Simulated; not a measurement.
# SrTiO3, PBE0: a self-consistent calculation at fixed positions

Program: an electronic-structure code (development build), plane waves with its own PAW datasets. The cell is strained, with displaced atoms. It was generated, and needn't be a real material.

## Input

Lengths are in Å, energies in eV and positions fractional. Keys for the starting density, mixing and convergence are left out.

```yaml
crystal:
  lattice:
    - [3.761547, 0.050628, -0.182029]
    - [0.050628, 3.935976, 0.067122]
    - [-0.182029, 0.067122, 3.950533]
  atoms:
    - { symbol: Sr, position: [0.003038, 0.002721, 0.001515] }
    - { symbol: Ti, position: [0.508722, 0.49509, 0.499722], spin: 1.0 }
    - { symbol: O, position: [0.999392, 0.504521, 0.494533] }
    - { symbol: O, position: [0.499648, 0.994838, 0.498425] }
    - { symbol: O, position: [0.50275, 0.500494, 0.003045] }
kpoints:
  mp_grid: { grid: [3, 3, 3], shift: [0, 0, 0] }
magnetization:
  spin_polarized: true
scf:
  occupations: { method: fermi_dirac }
hamiltonian:
  pseudopotentials: { kind: paw }
  xc: pbe0
basis:
  ecutwfc: 420
```

## Result

The hybrid ran on the mesh above. Its free energy and density were then corrected to a 5×5×5 mesh, by adding the change that a PBE run showed between the two meshes.

- Free energy: -7756.1968 eV per cell, -1551.2394 eV per atom (its zero depends on the PAW datasets)
- Valence electrons: 40
- k-points at the start of the run: 14
- Spin: collinear, with every site's spin moment under 0.01 μB

Electrons near each atom are the smooth valence density's integral over a sphere (radii in Å: Sr 1.40, Ti 1.40, O 0.95). The spheres may overlap, only waves up to 11 Å⁻¹ are summed, and the values aren't ionic charges.

| Atom | Electrons |
|---|---|
| Sr 1 | 8.07 |
| Ti 2 | 12.13 |
| O 3 | 5.83 |
| O 4 | 5.79 |
| O 5 | 5.78 |

Long-wave Fourier components of the smooth valence density, as its integral over the cell times exp(-iG·r), in electrons:

| h k l | d, Å | Re | Im |
|---|---|---|---|
| 0 0 1 | 3.935 | -7.59 | -0.41 |
| 0 1 0 | 3.933 | -7.58 | -0.03 |
| 1 0 0 | 3.748 | -7.51 | 0.44 |
| 1 0 -1 | 2.853 | 6.72 | -0.34 |
| 0 1 1 | 2.833 | 6.67 | 0.05 |
| 1 1 0 | 2.753 | 6.46 | -0.45 |
| 0 1 -1 | 2.733 | 6.40 | -0.27 |
| 1 -1 0 | 2.675 | 6.22 | -0.63 |
| 1 0 1 | 2.594 | 6.00 | -0.40 |
| 1 -1 -1 | 2.314 | 8.62 | 0.38 |
| 1 1 -1 | 2.305 | 8.54 | -0.06 |
| 1 1 1 | 2.210 | 7.99 | 0.04 |
| 1 -1 1 | 2.123 | 7.47 | 0.45 |
| 0 0 2 | 1.968 | 15.8 | 0.12 |

This state isn't known to be the ground state. A hybrid can settle in a wrong state on a partly filled d or f shell, so these values are doubtful.
